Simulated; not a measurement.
# Ir4B4Ba2, a composed functional: a self-consistent calculation at fixed positions

Program: an electronic-structure code (development build), plane waves with its own PAW datasets. The cell is a slab in vacuum. It was generated, and needn't be a real material.

## Input

Lengths are in Å, energies in eV and positions fractional. Keys for the starting density, mixing and convergence are left out.

```yaml
crystal:
  lattice:
    - [6.363995, 0.0, 0.0]
    - [1.221166, 3.739701, 0.0]
    - [0.0, 0.0, 19.847121]
  atoms:
    - { symbol: Ir, position: [0.658047, 0.694964, 0.140308] }
    - { symbol: Ir, position: [0.869895, 0.588534, 0.329441] }
    - { symbol: Ir, position: [0.54552, 0.253442, 0.049647] }
    - { symbol: Ir, position: [0.776825, 0.113835, 0.236078] }
    - { symbol: B, position: [0.450937, 0.258529, 0.156016] }
    - { symbol: B, position: [0.662242, 0.165293, 0.350857] }
    - { symbol: B, position: [0.772893, 0.589807, 0.024042] }
    - { symbol: B, position: [0.983963, 0.510373, 0.213285] }
    - { symbol: Ba, position: [0.136507, 0.923254, 0.091905] }
    - { symbol: Ba, position: [0.305541, 0.812028, 0.282979] }
kpoints:
  mp_grid: { grid: [3, 5, 1], shift: [0.5, 0.0, 0.0] }
magnetization:
  spin_polarized: false
scf:
  occupations: { method: fermi_dirac, width: 0.0204 }
  lower_state_search: "off"
hamiltonian:
  pseudopotentials: { kind: paw }
  xc: { exchange: r2scan, correlation: pbe }
basis:
  ecutwfc: 500
```

## Result

- Free energy: -60334.3270 eV per cell, -6033.4327 eV per atom (its zero depends on the PAW datasets)
- Energy extrapolated to zero smearing: -60334.3229 eV per cell
- Valence electrons: 100
- k-points at the start of the run: 8
- Spin: not polarised

Electrons near each atom are the smooth valence density's integral over a sphere (radii in Å: Ir 1.40, B 1.15, Ba 1.40). The spheres may overlap, only waves up to 11 Å⁻¹ are summed, and the values aren't ionic charges.

| Atom | Electrons |
|---|---|
| Ir 1 | 15.95 |
| Ir 2 | 15.83 |
| Ir 3 | 15.91 |
| Ir 4 | 15.91 |
| B 5 | 2.62 |
| B 6 | 2.37 |
| B 7 | 2.30 |
| B 8 | 2.48 |
| Ba 9 | 7.41 |
| Ba 10 | 7.39 |

Long-wave Fourier components of the smooth valence density, as its integral over the cell times exp(-iG·r), in electrons:

| h k l | d, Å | Re | Im |
|---|---|---|---|
| 0 0 1 | 19.847 | 29.7 | -72.4 |
| 0 0 2 | 9.924 | -20.9 | -21.1 |
| 0 0 3 | 6.616 | 10.5 | -5.44 |
| 1 0 0 | 6.050 | -8.22 | 33.6 |
| 1 0 1 | 5.787 | 8.40 | 5.15 |
| 1 0 -1 | 5.787 | -44.6 | 5.84 |
| 1 0 2 | 5.165 | -10.0 | 5.12 |
| 1 0 -2 | 5.165 | -17.5 | -30.8 |
| 0 0 4 | 4.962 | -1.40 | -24.4 |
| 1 0 3 | 4.465 | 1.68 | 13.8 |
| 1 0 -3 | 4.465 | 9.14 | -13.1 |
| 0 0 5 | 3.969 | -12.0 | -4.23 |
| 1 0 4 | 3.836 | 0.54 | 0.55 |
| 1 0 -4 | 3.836 | 1.73 | -1.81 |

This state isn't known to be the ground state.
